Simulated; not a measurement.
# Pd2SmAl3, PBE: a self-consistent calculation at fixed positions

Program: an electronic-structure code (development build), plane waves with its own PAW datasets. The cell is a slab in vacuum. It was generated, and needn't be a real material.

## Input

Lengths are in Å, energies in eV and positions fractional. Keys for the starting density, mixing and convergence are left out.

```yaml
crystal:
  lattice:
    - [5.467224, 0.0, 0.0]
    - [2.801691, -4.815299, 0.0]
    - [0.0, 0.0, 16.880649]
  atoms:
    - { symbol: Pd, position: [0.330756, 0.333048, 0.057943] }
    - { symbol: Pd, position: [0.695122, 0.661587, 0.062396] }
    - { symbol: Sm, position: [0.02408, 0.961226, 0.054345] }
    - { symbol: Al, position: [0.460178, 0.49944, 0.182584] }
    - { symbol: Al, position: [0.984499, 0.518959, 0.206303] }
    - { symbol: Al, position: [0.469324, 0.017153, 0.181223] }
kpoints:
  mp_grid: { grid: [4, 4, 1], shift: [0.5, 0.5, 0.0] }
magnetization:
  spin_polarized: false
scf:
  occupations: { method: fermi_dirac }
  lower_state_search: "off"
hamiltonian:
  pseudopotentials: { kind: paw }
  xc: pbe
basis:
  ecutwfc: 420
```

## Result

- Free energy: -23797.7732 eV per cell, -3966.2955 eV per atom (its zero depends on the PAW datasets)
- Energy extrapolated to zero smearing: -23797.2948 eV per cell
- Valence electrons: 61
- k-points at the start of the run: 8
- Spin: not polarised

Electrons near each atom are the smooth valence density's integral over a sphere (radii in Å: Pd 1.40, Sm 1.40, Al 1.40). The spheres may overlap, only waves up to 11 Å⁻¹ are summed, and the values aren't ionic charges.

| Atom | Electrons |
|---|---|
| Pd 1 | 17.23 |
| Pd 2 | 17.19 |
| Sm 3 | 13.62 |
| Al 4 | 2.03 |
| Al 5 | 1.89 |
| Al 6 | 2.01 |

Long-wave Fourier components of the smooth valence density, as its integral over the cell times exp(-iG·r), in electrons:

| h k l | d, Å | Re | Im |
|---|---|---|---|
| 0 0 1 | 16.881 | 50.8 | -26.3 |
| 0 0 2 | 8.440 | 30.6 | -37.5 |
| 0 0 3 | 5.627 | 15.0 | -37.5 |
| 0 1 0 | 4.815 | -5.43 | 2.66 |
| 1 1 0 | 4.783 | -6.83 | 2.53 |
| 1 0 0 | 4.726 | -2.14 | -1.32 |
| 0 1 1 | 4.631 | -2.69 | 5.46 |
| 0 1 -1 | 4.631 | -5.12 | -0.83 |
| 1 1 1 | 4.602 | -4.44 | 5.95 |
| 1 1 -1 | 4.602 | -5.94 | -1.40 |
| 1 0 1 | 4.551 | -1.70 | 0.64 |
| 1 0 -1 | 4.551 | -0.96 | -2.83 |
| 0 0 4 | 4.220 | 3.97 | -36.1 |
| 0 1 2 | 4.183 | 0.76 | 5.26 |

This state isn't known to be the ground state.
